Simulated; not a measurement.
# Ag4Bi8, PBE: a self-consistent calculation at fixed positions

Program: an electronic-structure code (development build), plane waves with its own PAW datasets. The cell is a known structure type with other elements put in, then strained and with its atoms displaced. It was generated, and needn't be a real material.

## Input

Lengths are in Å, energies in eV and positions fractional. Keys for the starting density, mixing and convergence are left out.

```yaml
crystal:
  lattice:
    - [6.607544, -0.022848, -0.015873]
    - [-0.022848, 6.678139, 0.052927]
    - [-0.015873, 0.052927, 6.634218]
  atoms:
    - { symbol: Ag, position: [0.986625, 0.976908, 0.050591] }
    - { symbol: Ag, position: [0.496992, 0.978354, 0.499188] }
    - { symbol: Ag, position: [0.482499, 0.561461, 0.04503] }
    - { symbol: Ag, position: [0.004202, 0.507256, 0.489332] }
    - { symbol: Bi, position: [0.361962, 0.352553, 0.396468] }
    - { symbol: Bi, position: [0.129575, 0.637516, 0.862053] }
    - { symbol: Bi, position: [0.85588, 0.204782, 0.639992] }
    - { symbol: Bi, position: [0.605157, 0.899159, 0.11201] }
    - { symbol: Bi, position: [0.604197, 0.657356, 0.617264] }
    - { symbol: Bi, position: [0.840683, 0.410096, 0.128029] }
    - { symbol: Bi, position: [0.135883, 0.89095, 0.362134] }
    - { symbol: Bi, position: [0.364973, 0.207078, 0.890372] }
kpoints:
  mp_grid: { grid: [3, 3, 3], shift: [0.5, 0.5, 0.5] }
magnetization:
  spin_polarized: false
scf:
  occupations: { method: gaussian, width: 0.2539 }
  lower_state_search: "off"
hamiltonian:
  pseudopotentials: { kind: paw }
  xc: pbe
basis:
  ecutwfc: 420
```

## Result

- Free energy: -129527.1208 eV per cell, -10793.9267 eV per atom (its zero depends on the PAW datasets)
- Energy extrapolated to zero smearing: -129526.9852 eV per cell
- Valence electrons: 196
- k-points at the start of the run: 14
- Spin: not polarised

Electrons near each atom are the smooth valence density's integral over a sphere (radii in Å: Ag 1.40, Bi 1.40). The spheres may overlap, only waves up to 11 Å⁻¹ are summed, and the values aren't ionic charges.

| Atom | Electrons |
|---|---|
| Ag 1 | 18.41 |
| Ag 2 | 18.49 |
| Ag 3 | 18.52 |
| Ag 4 | 18.47 |
| Bi 5 | 12.95 |
| Bi 6 | 12.94 |
| Bi 7 | 12.91 |
| Bi 8 | 13.08 |
| Bi 9 | 13.00 |
| Bi 10 | 12.92 |
| Bi 11 | 13.06 |
| Bi 12 | 12.87 |

Long-wave Fourier components of the smooth valence density, as its integral over the cell times exp(-iG·r), in electrons:

| h k l | d, Å | Re | Im |
|---|---|---|---|
| 0 1 0 | 6.677 | -5.68 | 6.52 |
| 0 0 1 | 6.633 | -0.82 | -10.1 |
| 1 0 0 | 6.607 | -4.95 | -3.05 |
| 0 1 1 | 4.744 | 5.89 | -1.19 |
| 1 -1 0 | 4.713 | -4.50 | 5.17 |
| 1 0 -1 | 4.692 | 0.07 | 2.80 |
| 1 1 0 | 4.681 | -2.73 | -3.17 |
| 1 0 1 | 4.670 | -0.48 | 1.08 |
| 0 1 -1 | 4.669 | -3.64 | 12.3 |
| 1 -1 -1 | 3.869 | 39.4 | 8.74 |
| 1 1 1 | 3.839 | 29.2 | 1.35 |
| 1 -1 1 | 3.816 | 27.7 | -5.93 |
| 1 1 -1 | 3.811 | 35.4 | 11.8 |
| 0 2 0 | 3.339 | 35.1 | 4.25 |

This state isn't known to be the ground state.
